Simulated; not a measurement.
# Cl3Mg2As4, a composed functional: a self-consistent calculation at fixed positions

Program: an electronic-structure code (development build), plane waves with its own PAW datasets. The cell is a known structure type with other elements put in, at an estimated volume. It was generated, and needn't be a real material.

## Input

Lengths are in Å, energies in eV and positions fractional. Keys for the starting density, mixing and convergence are left out.

```yaml
crystal:
  lattice:
    - [0.0, 4.262668, 0.0]
    - [8.01691, -2.131334, 0.0]
    - [2.692044, 0.0, -6.297103]
  atoms:
    - { symbol: Cl, position: [0.1437, 0.2874, 0.41856] }
    - { symbol: Cl, position: [0.8563, 0.7126, 0.58144] }
    - { symbol: Cl, position: [0.0, 0.0, 0.0] }
    - { symbol: Mg, position: [0.32838, 0.65676, 0.96341] }
    - { symbol: Mg, position: [0.67162, 0.34324, 0.03659] }
    - { symbol: As, position: [0.20638, 0.41276, 0.83267] }
    - { symbol: As, position: [0.79362, 0.58724, 0.16733] }
    - { symbol: As, position: [0.48895, 0.9779, 0.67972] }
    - { symbol: As, position: [0.51105, 0.0221, 0.32028] }
kpoints:
  mp_grid: { grid: [5, 3, 3], shift: [0.0, 0.5, 0.5] }
magnetization:
  spin_polarized: false
scf:
  occupations: { method: cold, width: 0.2383 }
  lower_state_search: "off"
hamiltonian:
  pseudopotentials: { kind: paw }
  xc: { exchange: r2scan, correlation: pbesol }
basis:
  ecutwfc: 500
```

## Result

- Free energy: -26594.6734 eV per cell, -2954.9637 eV per atom (its zero depends on the PAW datasets)
- Energy extrapolated to zero smearing: -26594.6594 eV per cell
- Valence electrons: 101
- k-points at the start of the run: 23
- Spin: not polarised

Electrons near each atom are the smooth valence density's integral over a sphere (radii in Å: Cl 1.28, Mg 1.40, As 1.40). The spheres may overlap, only waves up to 11 Å⁻¹ are summed, and the values aren't ionic charges.

| Atom | Electrons |
|---|---|
| Cl 1 | 6.10 |
| Cl 2 | 6.10 |
| Cl 3 | 6.11 |
| Mg 4 | 9.22 |
| Mg 5 | 9.22 |
| As 6 | 13.95 |
| As 7 | 13.95 |
| As 8 | 13.79 |
| As 9 | 13.79 |

Long-wave Fourier components of the smooth valence density, as its integral over the cell times exp(-iG·r), in electrons:

| h k l | d, Å | Re | Im |
|---|---|---|---|
| 0 1 0 | 7.372 | -3.23 | 0.00 |
| 0 0 1 | 6.297 | 14.8 | 0.00 |
| 0 1 1 | 6.122 | -24.1 | 0.00 |
| 1 0 0 | 4.095 | -13.7 | 0.00 |
| 1 -1 0 | 4.095 | -13.7 | 0.00 |
| 0 1 -1 | 4.064 | -22.0 | 0.00 |
| 0 2 1 | 3.924 | -16.4 | 0.00 |
| 0 2 0 | 3.686 | 22.5 | 0.00 |
| 1 0 1 | 3.618 | 24.8 | 0.00 |
| 1 -1 -1 | 3.618 | 24.8 | 0.00 |
| 0 1 2 | 3.422 | 4.94 | 0.00 |
| 1 0 -1 | 3.273 | -14.1 | 0.00 |
| 1 -1 1 | 3.273 | -14.1 | 0.00 |
| 1 1 1 | 3.223 | 14.9 | 0.00 |

This state isn't known to be the ground state.
